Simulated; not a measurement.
# O8Ta2Ge2, r2SCAN: a self-consistent calculation at fixed positions

Program: an electronic-structure code (development build), plane waves with its own PAW datasets. The cell is a known structure type with other elements put in, at an estimated volume. It was generated, and needn't be a real material.

## Input

Lengths are in Å, energies in eV and positions fractional. Keys for the starting density, mixing and convergence are left out.

```yaml
crystal:
  lattice:
    - [4.721744, 0.0, 0.0]
    - [0.0, 5.645399, 0.0]
    - [-0.125379, 0.0, 5.039737]
  atoms:
    - { symbol: O, position: [0.23977, 0.11908, 0.59863] }
    - { symbol: O, position: [0.76023, 0.11908, 0.90137] }
    - { symbol: O, position: [0.76023, 0.88092, 0.40137] }
    - { symbol: O, position: [0.23977, 0.88092, 0.09863] }
    - { symbol: O, position: [0.28482, 0.39701, 0.06319] }
    - { symbol: O, position: [0.71518, 0.39701, 0.43681] }
    - { symbol: O, position: [0.71518, 0.60299, 0.93681] }
    - { symbol: O, position: [0.28482, 0.60299, 0.56319] }
    - { symbol: Ta, position: [0.5, 0.67397, 0.25] }
    - { symbol: Ta, position: [0.5, 0.32603, 0.75] }
    - { symbol: Ge, position: [0.0, 0.17845, 0.25] }
    - { symbol: Ge, position: [0.0, 0.82155, 0.75] }
kpoints:
  mp_grid: { grid: [4, 3, 4], shift: [0.5, 0.5, 0.0] }
magnetization:
  spin_polarized: false
scf:
  occupations: { method: fermi_dirac }
  lower_state_search: "off"
hamiltonian:
  pseudopotentials: { kind: paw }
  xc: r2scan
basis:
  ecutwfc: 500
```

## Result

- Free energy: -33048.6198 eV per cell, -2754.0517 eV per atom (its zero depends on the PAW datasets)
- Energy extrapolated to zero smearing: -33048.5653 eV per cell
- Valence electrons: 102
- k-points at the start of the run: 16
- Spin: not polarised

Electrons near each atom are the smooth valence density's integral over a sphere (radii in Å: O 0.95, Ta 1.40, Ge 1.40). The spheres may overlap, only waves up to 11 Å⁻¹ are summed, and the values aren't ionic charges.

| Atom | Electrons |
|---|---|
| O 1 | 5.81 |
| O 2 | 5.81 |
| O 3 | 5.81 |
| O 4 | 5.81 |
| O 5 | 5.85 |
| O 6 | 5.85 |
| O 7 | 5.85 |
| O 8 | 5.85 |
| Ta 9 | 12.33 |
| Ta 10 | 12.33 |
| Ge 11 | 12.94 |
| Ge 12 | 12.94 |

Long-wave Fourier components of the smooth valence density, as its integral over the cell times exp(-iG·r), in electrons:

| h k l | d, Å | Re | Im |
|---|---|---|---|
| 0 1 0 | 5.645 | -0.34 | 0.00 |
| 1 0 0 | 4.720 | 1.08 | 0.00 |
| 0 1 1 | 3.760 | -1.64 | 0.00 |
| 0 1 -1 | 3.760 | 1.64 | 0.00 |
| 1 1 0 | 3.621 | 20.4 | 0.00 |
| 1 -1 0 | 3.621 | 20.4 | 0.00 |
| 1 1 -1 | 2.968 | 27.0 | 0.00 |
| 1 -1 -1 | 2.968 | -27.0 | 0.00 |
| 1 1 1 | 2.915 | -26.3 | 0.00 |
| 1 -1 1 | 2.915 | 26.3 | 0.00 |
| 0 2 0 | 2.823 | -12.4 | 0.00 |
| 0 0 2 | 2.520 | -11.3 | 0.00 |
| 0 2 1 | 2.463 | -6.77 | 0.00 |
| 0 2 -1 | 2.463 | 6.77 | 0.00 |

This state isn't known to be the ground state.
